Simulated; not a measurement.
# Ta4O10, r2SCAN: a self-consistent calculation at fixed positions

Program: an electronic-structure code (development build), plane waves with its own PAW datasets. The cell matches entry 2102123 of the Crystallography Open Database, at 1.000 times its volume per atom.

## Input

Lengths are in Å, energies in eV and positions fractional. Keys for the starting density, mixing and convergence are left out.

```yaml
crystal:
  lattice:
    - [6.39265, 2.42685, 0.0]
    - [6.39265, -2.42685, 0.0]
    - [1.36195, 0.0, -5.35719]
  atoms:
    - { symbol: Ta, position: [0.3865, 0.8925, 0.7377] }
    - { symbol: Ta, position: [0.1075, 0.6135, 0.7623] }
    - { symbol: Ta, position: [0.6135, 0.1075, 0.2623] }
    - { symbol: Ta, position: [0.8925, 0.3865, 0.2377] }
    - { symbol: O, position: [0.102, 0.898, 0.75] }
    - { symbol: O, position: [0.898, 0.102, 0.25] }
    - { symbol: O, position: [0.44, 0.338, 0.01] }
    - { symbol: O, position: [0.662, 0.56, 0.49] }
    - { symbol: O, position: [0.56, 0.662, 0.99] }
    - { symbol: O, position: [0.338, 0.44, 0.51] }
    - { symbol: O, position: [0.73, 0.868, 0.645] }
    - { symbol: O, position: [0.132, 0.27, 0.855] }
    - { symbol: O, position: [0.27, 0.132, 0.355] }
    - { symbol: O, position: [0.868, 0.73, 0.145] }
kpoints:
  mp_grid: { grid: [4, 4, 4], shift: [0.5, 0.5, 0.5] }
magnetization:
  spin_polarized: false
scf:
  occupations: { method: fermi_dirac, width: 0.1444 }
  lower_state_search: "off"
hamiltonian:
  pseudopotentials: { kind: paw }
  xc: r2scan
basis:
  ecutwfc: 500
```

## Result

- Free energy: -45478.1263 eV per cell, -3248.4376 eV per atom (its zero depends on the PAW datasets)
- Energy extrapolated to zero smearing: -45478.1263 eV per cell
- Valence electrons: 112
- k-points at the start of the run: 20
- Spin: not polarised

Electrons near each atom are the smooth valence density's integral over a sphere (radii in Å: Ta 1.40, O 0.95). The spheres may overlap, only waves up to 11 Å⁻¹ are summed, and the values aren't ionic charges.

| Atom | Electrons |
|---|---|
| Ta 1 | 12.43 |
| Ta 2 | 12.43 |
| Ta 3 | 12.43 |
| Ta 4 | 12.43 |
| O 5 | 5.86 |
| O 6 | 5.86 |
| O 7 | 5.99 |
| O 8 | 5.99 |
| O 9 | 5.99 |
| O 10 | 5.99 |
| O 11 | 5.85 |
| O 12 | 5.85 |
| O 13 | 5.85 |
| O 14 | 5.85 |

Long-wave Fourier components of the smooth valence density, as its integral over the cell times exp(-iG·r), in electrons:

| h k l | d, Å | Re | Im |
|---|---|---|---|
| 1 1 0 | 6.196 | -10.8 | 0.00 |
| 0 1 0 | 4.519 | -0.62 | 0.00 |
| 1 0 0 | 4.519 | -0.62 | 0.00 |
| 0 1 1 | 3.618 | -26.4 | 0.00 |
| 1 0 1 | 3.618 | 26.4 | 0.00 |
| 0 1 -1 | 3.311 | 19.7 | 0.00 |
| 1 0 -1 | 3.311 | -19.7 | 0.00 |
| 1 2 0 | 3.146 | 2.29 | 0.00 |
| 2 1 0 | 3.146 | 2.29 | 0.00 |
| 2 2 0 | 3.098 | -26.7 | 0.00 |
| 1 2 1 | 2.966 | 18.7 | 0.00 |
| 2 1 1 | 2.966 | -18.7 | 0.00 |
| 1 1 2 | 2.714 | 10.3 | 0.00 |
| 0 0 2 | 2.679 | -18.2 | 0.00 |

This state isn't known to be the ground state.
